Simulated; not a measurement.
# Fe2Ho, PBE +U: a self-consistent calculation at fixed positions

Program: an electronic-structure code (development build), plane waves with its own PAW datasets. The cell is a known structure type with other elements put in, at an estimated volume. It was generated, and needn't be a real material.

## Input

Lengths are in Å, energies in eV and positions fractional. Keys for the starting density, mixing and convergence are left out.

```yaml
crystal:
  lattice:
    - [2.10816182, 3.65144247, 0.0]
    - [-2.10816182, 3.65144247, 0.0]
    - [0.0, 0.0, 3.04339964]
  atoms:
    - { symbol: Fe, position: [0.3333, 0.3334, 0.46], spin: 4.0 }
    - { symbol: Fe, position: [0.6667, 0.6666, 0.54], spin: 4.0 }
    - { symbol: Ho, position: [0.0, 0.0, 0.0], spin: 4.0 }
kpoints:
  mp_grid: { grid: [5, 5, 6], shift: [0.0, 0.0, 0.0] }
magnetization:
  spin_polarized: true
scf:
  occupations: { method: tetrahedron }
hamiltonian:
  pseudopotentials: { kind: paw }
  xc: pbe
  hubbard:
    projectors: all-electron-ortho-atomic
    sites: [{ species: Ho, l: f, u_eff: 6.41 }]
basis:
  ecutwfc: 420
```

## Result

- Free energy: -20278.8601 eV per cell, -6759.6200 eV per atom (its zero depends on the PAW datasets)
- Valence electrons: 53
- k-points at the start of the run: 76 (the crystal's symmetry wasn't imposed)
- Spin: collinear
- Total spin moment of the cell: about -0.1 μB

Electrons near each atom are the smooth valence density's integral over a sphere (radii in Å: Fe 1.40, Ho 1.40). The spheres may overlap, only waves up to 11 Å⁻¹ are summed, and the values aren't ionic charges. The spin moments are the program's own, from other spheres that don't overlap.

| Atom | Electrons | Spin moment, μB |
|---|---|---|
| Fe 1 | 15.78 | 2.15 |
| Fe 2 | 15.78 | 2.15 |
| Ho 3 | 19.09 | -4.18 |

Eigenvalues of the Hubbard occupation matrices (spin up; spin down):

- Ho 3 4f: 0.01 0.01 0.01 0.01 1.00 1.00 1.00; 1.00 1.00 1.00 1.00 1.00 1.00 1.00

Long-wave Fourier components of the smooth valence density, as its integral over the cell times exp(-iG·r), in electrons:

| h k l | d, Å | Re | Im |
|---|---|---|---|
| 0 1 0 | 3.651 | 2.53 | 0.00 |
| 1 0 0 | 3.651 | 2.55 | 0.00 |
| 1 1 0 | 3.651 | 2.55 | 0.00 |
| 0 0 1 | 3.043 | -8.87 | 0.00 |
| 0 1 1 | 2.338 | 16.1 | 0.00 |
| 0 1 -1 | 2.338 | 24.4 | 0.00 |
| 1 0 1 | 2.338 | 16.1 | 0.00 |
| 1 0 -1 | 2.338 | 24.4 | 0.00 |
| 1 1 1 | 2.338 | 24.4 | 0.00 |
| 1 1 -1 | 2.338 | 16.1 | 0.00 |
| 1 -1 0 | 2.108 | 27.3 | 0.00 |
| 1 2 0 | 2.108 | 27.3 | 0.00 |
| 2 1 0 | 2.108 | 27.3 | 0.00 |
| 0 2 0 | 1.826 | 0.66 | 0.00 |

This state isn't known to be the ground state. An open f shell has many self-consistent states, and a run often ends in a higher one.
